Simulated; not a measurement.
# Zn2Pr2, PBE: a self-consistent calculation at fixed positions

Program: an electronic-structure code (development build), plane waves with its own PAW datasets. The cell matches entry 1538771 of the Crystallography Open Database, at 0.973 times its volume per atom.

## Input

Lengths are in Å, energies in eV and positions fractional. Keys for the starting density, mixing and convergence are left out.

```yaml
crystal:
  lattice:
    - [7.30109084, 0.0, 0.0]
    - [0.0, 3.65054542, 0.0]
    - [0.0, 0.0, 3.65054542]
  atoms:
    - { symbol: Zn, position: [0.25, 0.5, 0.5] }
    - { symbol: Zn, position: [0.75, 0.5, 0.5] }
    - { symbol: Pr, position: [0.0, 0.0, 0.0] }
    - { symbol: Pr, position: [0.5, 0.0, 0.0] }
kpoints:
  mp_grid: { grid: [3, 5, 5], shift: [0.0, 0.0, 0.0] }
magnetization:
  spin_polarized: true
scf:
  occupations: { method: fermi_dirac }
hamiltonian:
  pseudopotentials: { kind: paw }
  xc: pbe
basis:
  ecutwfc: 420
```

## Result

- Free energy: -20508.3739 eV per cell, -5127.0935 eV per atom (its zero depends on the PAW datasets)
- Energy extrapolated to zero smearing: -20508.1464 eV per cell
- Valence electrons: 50
- k-points at the start of the run: 38 (the crystal's symmetry wasn't imposed)
- Spin: collinear
- Total spin moment of the cell: about 5.2 μB

Electrons near each atom are the smooth valence density's integral over a sphere (radii in Å: Zn 1.40, Pr 1.40). The spheres may overlap, only waves up to 11 Å⁻¹ are summed, and the values aren't ionic charges. The spin moments are the program's own, from other spheres that don't overlap.

| Atom | Electrons | Spin moment, μB |
|---|---|---|
| Zn 1 | 11.17 | 0.05 |
| Zn 2 | 11.17 | 0.05 |
| Pr 3 | 10.57 | 2.28 |
| Pr 4 | 10.57 | 2.28 |

Long-wave Fourier components of the smooth valence density, as its integral over the cell times exp(-iG·r), in electrons:

| h k l | d, Å | Re | Im |
|---|---|---|---|
| 0 0 1 | 3.651 | -4.42 | 0.00 |
| 0 1 0 | 3.651 | -4.42 | 0.00 |
| 2 0 0 | 3.651 | -4.41 | 0.00 |
| 0 1 1 | 2.581 | 24.2 | 0.00 |
| 0 1 -1 | 2.581 | 24.2 | 0.00 |
| 2 0 1 | 2.581 | 24.2 | 0.00 |
| 2 0 -1 | 2.581 | 24.2 | 0.00 |
| 2 1 0 | 2.581 | 24.2 | 0.00 |
| 2 -1 0 | 2.581 | 24.2 | 0.00 |
| 2 1 1 | 2.108 | -7.31 | 0.00 |
| 2 1 -1 | 2.108 | -7.31 | 0.00 |
| 2 -1 1 | 2.108 | -7.31 | 0.00 |
| 2 -1 -1 | 2.108 | -7.28 | 0.00 |
| 0 0 2 | 1.825 | 15.4 | 0.00 |

This state isn't known to be the ground state. An open f shell has many self-consistent states, and a run often ends in a higher one.
